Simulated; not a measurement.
# N6Ba2MoNi, r2SCAN: a self-consistent calculation at fixed positions

Program: an electronic-structure code (development build), plane waves with its own PAW datasets. The cell is a known structure type with other elements put in, at an estimated volume. It was generated, and needn't be a real material.

## Input

Lengths are in Å, energies in eV and positions fractional. Keys for the starting density, mixing and convergence are left out.

```yaml
crystal:
  lattice:
    - [0.0, 4.060036, 4.060036]
    - [4.060036, 0.0, 4.060036]
    - [4.060036, 4.060036, 0.0]
  atoms:
    - { symbol: "N", position: [0.7386, 0.2614, 0.2614] }
    - { symbol: "N", position: [0.2614, 0.7386, 0.2614] }
    - { symbol: "N", position: [0.2614, 0.7386, 0.7386] }
    - { symbol: "N", position: [0.7386, 0.2614, 0.7386] }
    - { symbol: "N", position: [0.2614, 0.2614, 0.7386] }
    - { symbol: "N", position: [0.7386, 0.7386, 0.2614] }
    - { symbol: Ba, position: [0.25, 0.25, 0.25] }
    - { symbol: Ba, position: [0.75, 0.75, 0.75] }
    - { symbol: Mo, position: [0.5, 0.5, 0.5] }
    - { symbol: Ni, position: [0.0, 0.0, 0.0] }
kpoints:
  mp_grid: { grid: [4, 4, 4], shift: [0.0, 0.0, 0.0] }
magnetization:
  spin_polarized: false
scf:
  occupations: { method: fermi_dirac }
  lower_state_search: "off"
hamiltonian:
  pseudopotentials: { kind: paw }
  xc: r2scan
basis:
  ecutwfc: 500
```

## Result

- Free energy: -25048.3136 eV per cell, -2504.8314 eV per atom (its zero depends on the PAW datasets)
- Energy extrapolated to zero smearing: -25048.1672 eV per cell
- Valence electrons: 82
- k-points at the start of the run: 8
- Spin: not polarised

Electrons near each atom are the smooth valence density's integral over a sphere (radii in Å: N 1.02, Ba 1.40, Mo 1.40, Ni 1.38). The spheres may overlap, only waves up to 11 Å⁻¹ are summed, and the values aren't ionic charges.

| Atom | Electrons |
|---|---|
| N 1 | 4.74 |
| N 2 | 4.74 |
| N 3 | 4.74 |
| N 4 | 4.74 |
| N 5 | 4.74 |
| N 6 | 4.74 |
| Ba 7 | 7.48 |
| Ba 8 | 7.48 |
| Mo 9 | 13.92 |
| Ni 10 | 17.64 |

Long-wave Fourier components of the smooth valence density, as its integral over the cell times exp(-iG·r), in electrons:

| h k l | d, Å | Re | Im |
|---|---|---|---|
| 0 0 1 | 4.688 | 3.32 | 0.00 |
| 0 1 0 | 4.688 | 3.32 | 0.00 |
| 1 0 0 | 4.688 | 3.32 | 0.00 |
| 1 1 1 | 4.688 | 3.32 | 0.00 |
| 0 1 1 | 4.060 | 22.3 | 0.00 |
| 1 0 1 | 4.060 | 22.3 | 0.00 |
| 1 1 0 | 4.060 | 22.3 | 0.00 |
| 1 2 1 | 2.871 | 20.3 | 0.00 |
| 2 1 1 | 2.871 | 20.3 | 0.00 |
| 0 1 -1 | 2.871 | 20.3 | 0.00 |
| 1 0 -1 | 2.871 | 20.3 | 0.00 |
| 1 1 2 | 2.871 | 20.3 | 0.00 |
| 1 -1 0 | 2.871 | 20.3 | 0.00 |
| 0 1 2 | 2.448 | 6.56 | 0.00 |

This state isn't known to be the ground state.
